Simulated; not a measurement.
# Sb2P6, HSE06: a self-consistent calculation at fixed positions

Program: an electronic-structure code (development build), plane waves with its own PAW datasets. The cell is a known structure type with other elements put in, at an estimated volume. It was generated, and needn't be a real material.

## Input

Lengths are in Å, energies in eV and positions fractional. Keys for the starting density, mixing and convergence are left out.

```yaml
crystal:
  lattice:
    - [2.712807, 4.088392, 0.0]
    - [2.712807, -4.088392, 0.0]
    - [0.0, 0.0, -7.957568]
  atoms:
    - { symbol: Sb, position: [0.2138, 0.7862, 0.75] }
    - { symbol: Sb, position: [0.7862, 0.2138, 0.25] }
    - { symbol: P, position: [0.6004, 0.7056, 0.75] }
    - { symbol: P, position: [0.7056, 0.6004, 0.25] }
    - { symbol: P, position: [0.0338, 0.4458, 0.9315] }
    - { symbol: P, position: [0.0338, 0.4458, 0.5685] }
    - { symbol: P, position: [0.4458, 0.0338, 0.0685] }
    - { symbol: P, position: [0.4458, 0.0338, 0.4315] }
kpoints:
  mp_grid: { grid: [3, 3, 1], shift: [0, 0, 0] }
magnetization:
  spin_polarized: false
scf:
  occupations: { method: fermi_dirac }
hamiltonian:
  pseudopotentials: { kind: paw }
  xc: hse06
basis:
  ecutwfc: 420
```

## Result

The hybrid ran on the mesh above. Its free energy and density were then corrected to a 4×4×3 mesh, by adding the change that a PBE run showed between the two meshes.

- Free energy: -17495.9746 eV per cell, -2186.9968 eV per atom (its zero depends on the PAW datasets)
- Valence electrons: 60
- k-points at the start of the run: 4
- Spin: not polarised

Electrons near each atom are the smooth valence density's integral over a sphere (radii in Å: Sb 1.40, P 1.39). The spheres may overlap, only waves up to 11 Å⁻¹ are summed, and the values aren't ionic charges.

| Atom | Electrons |
|---|---|
| Sb 1 | 14.09 |
| Sb 2 | 14.09 |
| P 3 | 4.59 |
| P 4 | 4.59 |
| P 5 | 4.54 |
| P 6 | 4.54 |
| P 7 | 4.54 |
| P 8 | 4.54 |

Long-wave Fourier components of the smooth valence density, as its integral over the cell times exp(-iG·r), in electrons:

| h k l | d, Å | Re | Im |
|---|---|---|---|
| 1 0 0 | 4.521 | 1.95 | 1.45 |
| 0 1 0 | 4.521 | 1.95 | 1.45 |
| 1 -1 0 | 4.088 | -24.7 | 0.00 |
| 0 0 2 | 3.979 | -19.8 | 0.00 |
| 0 1 1 | 3.931 | -21.5 | -2.93 |
| 0 1 -1 | 3.931 | 21.5 | 2.93 |
| 1 0 1 | 3.931 | 21.5 | 2.93 |
| 1 0 -1 | 3.931 | -21.5 | -2.93 |
| 1 -1 1 | 3.636 | 3.78 | 0.00 |
| 1 -1 -1 | 3.636 | -3.78 | 0.00 |
| 1 0 2 | 2.987 | -2.03 | -3.84 |
| 1 0 -2 | 2.987 | -2.03 | -3.84 |
| 0 1 2 | 2.987 | -2.03 | -3.84 |
| 0 1 -2 | 2.987 | -2.03 | -3.84 |

This state isn't known to be the ground state.
